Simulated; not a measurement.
# Li4Zn2Er, PBE: a self-consistent calculation at fixed positions

Program: an electronic-structure code (development build), plane waves with its own PAW datasets. The cell is a known structure type with other elements put in, then strained and with its atoms displaced. It was generated, and needn't be a real material.

## Input

Lengths are in Å, energies in eV and positions fractional. Keys for the starting density, mixing and convergence are left out.

```yaml
crystal:
  lattice:
    - [4.745031, -0.004668, -0.170536]
    - [-2.376559, 4.313983, 0.001817]
    - [-2.592785, 1.315849, 6.460117]
  atoms:
    - { symbol: Li, position: [0.785243, 0.22507, 0.371368] }
    - { symbol: Li, position: [0.193815, 0.777708, 0.629338] }
    - { symbol: Li, position: [0.919971, 0.087785, 0.787277] }
    - { symbol: Li, position: [0.068171, 0.920607, 0.229479] }
    - { symbol: Zn, position: [0.638964, 0.377746, 0.893289] }
    - { symbol: Zn, position: [0.339977, 0.623247, 0.087379] }
    - { symbol: Er, position: [0.474057, 0.501362, 0.497843] }
kpoints:
  mp_grid: { grid: [5, 4, 3], shift: [0.5, 0.5, 0.0] }
magnetization:
  spin_polarized: false
scf:
  occupations: { method: fermi_dirac }
  lower_state_search: "off"
hamiltonian:
  pseudopotentials: { kind: paw }
  xc: pbe
basis:
  ecutwfc: 420
```

## Result

- Free energy: -19541.7657 eV per cell, -2791.6808 eV per atom (its zero depends on the PAW datasets)
- Energy extrapolated to zero smearing: -19541.4390 eV per cell
- Valence electrons: 58
- k-points at the start of the run: 30
- Spin: not polarised

Electrons near each atom are the smooth valence density's integral over a sphere (radii in Å: Li 1.40, Zn 1.40, Er 1.40). The spheres may overlap, only waves up to 11 Å⁻¹ are summed, and the values aren't ionic charges.

| Atom | Electrons |
|---|---|
| Li 1 | 2.71 |
| Li 2 | 2.72 |
| Li 3 | 2.61 |
| Li 4 | 2.63 |
| Zn 5 | 11.16 |
| Zn 6 | 11.11 |
| Er 7 | 20.15 |

Long-wave Fourier components of the smooth valence density, as its integral over the cell times exp(-iG·r), in electrons:

| h k l | d, Å | Re | Im |
|---|---|---|---|
| 0 0 1 | 6.387 | -4.41 | 0.79 |
| 0 1 0 | 4.240 | -27.0 | 0.08 |
| 1 -1 -1 | 4.100 | -24.8 | -2.22 |
| 1 0 0 | 3.985 | -23.0 | -3.27 |
| 1 0 -1 | 3.919 | 14.9 | 2.47 |
| 0 1 1 | 3.874 | 12.4 | -0.30 |
| 1 -1 0 | 3.756 | 12.1 | 2.48 |
| 0 1 -1 | 3.267 | -1.18 | 0.72 |
| 1 -1 -2 | 3.209 | -1.20 | 3.06 |
| 0 0 2 | 3.193 | 17.1 | 1.50 |
| 1 0 1 | 3.017 | -0.80 | 0.66 |
| 1 0 -2 | 2.933 | -3.94 | -2.58 |
| 0 1 2 | 2.810 | -6.08 | 0.79 |
| 1 -1 1 | 2.760 | -5.55 | -1.36 |

This state isn't known to be the ground state.
